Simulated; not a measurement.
# B4Co6Y2, r2SCAN: a self-consistent calculation at fixed positions

Program: an electronic-structure code (development build), plane waves with its own PAW datasets. The cell is a slab in vacuum. It was generated, and needn't be a real material.

## Input

Lengths are in Å, energies in eV and positions fractional. Keys for the starting density, mixing and convergence are left out.

```yaml
crystal:
  lattice:
    - [4.825056, 0.0, 0.0]
    - [2.240486, 4.52054, 0.0]
    - [0.0, 0.0, 15.307815]
  atoms:
    - { symbol: B, position: [0.30991, 0.326265, 0.043568] }
    - { symbol: B, position: [0.331137, 0.339206, 0.248009] }
    - { symbol: B, position: [0.664684, 0.661064, 0.048947] }
    - { symbol: B, position: [0.711726, 0.659491, 0.248159] }
    - { symbol: Co, position: [0.533235, 0.500646, 0.145791] }
    - { symbol: Co, position: [0.500981, 0.483694, 0.341073] }
    - { symbol: Co, position: [0.482806, 0.984457, 0.154947] }
    - { symbol: Co, position: [0.489709, 0.019338, 0.333052] }
    - { symbol: Co, position: [0.997153, 0.503376, 0.143794] }
    - { symbol: Co, position: [0.9706, 0.52415, 0.342794] }
    - { symbol: "Y", position: [0.988654, 0.982, 0.048334] }
    - { symbol: "Y", position: [0.980241, 0.014684, 0.248023] }
kpoints:
  mp_grid: { grid: [4, 4, 1], shift: [0.0, 0.0, 0.0] }
magnetization:
  spin_polarized: false
scf:
  occupations: { method: gaussian, width: 0.0117 }
  lower_state_search: "off"
hamiltonian:
  pseudopotentials: { kind: paw }
  xc: r2scan
basis:
  ecutwfc: 500
```

## Result

- Free energy: -39129.8867 eV per cell, -3260.8239 eV per atom (its zero depends on the PAW datasets)
- Energy extrapolated to zero smearing: -39129.8857 eV per cell
- Valence electrons: 136
- k-points at the start of the run: 10
- Spin: not polarised

Electrons near each atom are the smooth valence density's integral over a sphere (radii in Å: B 1.15, Co 1.39, Y 1.40). The spheres may overlap, only waves up to 11 Å⁻¹ are summed, and the values aren't ionic charges.

| Atom | Electrons |
|---|---|
| B 1 | 2.44 |
| B 2 | 3.12 |
| B 3 | 2.68 |
| B 4 | 3.26 |
| Co 5 | 17.41 |
| Co 6 | 16.95 |
| Co 7 | 17.22 |
| Co 8 | 16.98 |
| Co 9 | 17.49 |
| Co 10 | 17.03 |
| Y 11 | 8.84 |
| Y 12 | 9.05 |

Long-wave Fourier components of the smooth valence density, as its integral over the cell times exp(-iG·r), in electrons:

| h k l | d, Å | Re | Im |
|---|---|---|---|
| 0 0 1 | 15.308 | 19.2 | -104 |
| 0 0 2 | 7.654 | -37.7 | -11.7 |
| 0 0 3 | 5.103 | 9.81 | -17.4 |
| 0 1 0 | 4.521 | -18.9 | 0.79 |
| 0 1 1 | 4.335 | 3.81 | 18.1 |
| 0 1 -1 | 4.335 | 3.55 | -13.7 |
| 1 0 0 | 4.323 | -17.8 | 5.05 |
| 1 1 0 | 4.189 | -19.4 | -2.66 |
| 1 0 1 | 4.160 | 8.48 | 17.5 |
| 1 0 -1 | 4.160 | 0.35 | -16.7 |
| 1 1 1 | 4.040 | 0.84 | 14.4 |
| 1 1 -1 | 4.040 | 5.88 | -21.1 |
| 0 1 2 | 3.892 | 8.15 | -1.06 |
| 0 1 -2 | 3.892 | 2.19 | 3.39 |

This state isn't known to be the ground state.
